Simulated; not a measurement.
# O4Na2Sm2, PBE: a self-consistent calculation at fixed positions

Program: an electronic-structure code (development build), plane waves with its own PAW datasets. The cell is a known structure type with other elements put in, at an estimated volume. It was generated, and needn't be a real material.

## Input

Lengths are in Å, energies in eV and positions fractional. Keys for the starting density, mixing and convergence are left out.

```yaml
crystal:
  lattice:
    - [1.62099152, 2.80763825, 0.0]
    - [-3.24198304, 5.61527651, 0.0]
    - [0.0, -1.87175619, 5.87675533]
  atoms:
    - { symbol: O, position: [0.22, 0.11, 0.66] }
    - { symbol: O, position: [0.22, 0.61, 0.66] }
    - { symbol: O, position: [0.78, 0.39, 0.34] }
    - { symbol: O, position: [0.78, 0.89, 0.34] }
    - { symbol: Na, position: [0.0, 0.0, 0.0] }
    - { symbol: Na, position: [0.0, 0.5, 0.0] }
    - { symbol: Sm, position: [0.5, 0.25, 0.5] }
    - { symbol: Sm, position: [0.5, 0.75, 0.5] }
kpoints:
  mp_grid: { grid: [6, 3, 3], shift: [0.5, 0.5, 0.0] }
magnetization:
  spin_polarized: true
scf:
  occupations: { method: fermi_dirac }
hamiltonian:
  pseudopotentials: { kind: paw }
  xc: pbe
basis:
  ecutwfc: 420
```

## Result

- Free energy: -21736.1668 eV per cell, -2717.0208 eV per atom (its zero depends on the PAW datasets)
- Energy extrapolated to zero smearing: -21736.0615 eV per cell
- Valence electrons: 74
- k-points at the start of the run: 27
- Spin: collinear
- Total spin moment of the cell: about 10.0 μB

Electrons near each atom are the smooth valence density's integral over a sphere (radii in Å: O 0.95, Na 1.40, Sm 1.40). The spheres may overlap, only waves up to 11 Å⁻¹ are summed, and the values aren't ionic charges. The spin moments are the program's own, from other spheres that don't overlap.

| Atom | Electrons | Spin moment, μB |
|---|---|---|
| O 1 | 5.82 | -0.08 |
| O 2 | 5.82 | -0.08 |
| O 3 | 5.82 | -0.08 |
| O 4 | 5.82 | -0.08 |
| Na 5 | 8.26 | 0.02 |
| Na 6 | 8.26 | 0.02 |
| Sm 7 | 14.70 | 4.70 |
| Sm 8 | 14.70 | 4.70 |

Long-wave Fourier components of the smooth valence density, as its integral over the cell times exp(-iG·r), in electrons:

| h k l | d, Å | Re | Im |
|---|---|---|---|
| 0 0 1 | 5.877 | -22.7 | 0.00 |
| 0 0 2 | 2.938 | 22.5 | 0.00 |
| 0 2 0 | 2.773 | -0.02 | 0.00 |
| 1 0 0 | 2.773 | -0.02 | 0.00 |
| 1 2 -1 | 2.773 | -0.02 | 0.00 |
| 0 2 -1 | 2.675 | 12.6 | 0.00 |
| 1 0 -1 | 2.675 | 12.6 | 0.00 |
| 1 2 0 | 2.675 | 12.6 | 0.00 |
| 0 2 1 | 2.368 | 36.3 | 0.00 |
| 1 0 1 | 2.368 | 36.3 | 0.00 |
| 1 2 -2 | 2.368 | 36.3 | 0.00 |
| 1 0 -2 | 2.196 | 10.5 | 0.00 |
| 1 2 1 | 2.196 | 10.5 | 0.00 |
| 0 2 -2 | 2.196 | 10.5 | 0.00 |

This state isn't known to be the ground state. An open f shell has many self-consistent states, and a run often ends in a higher one.
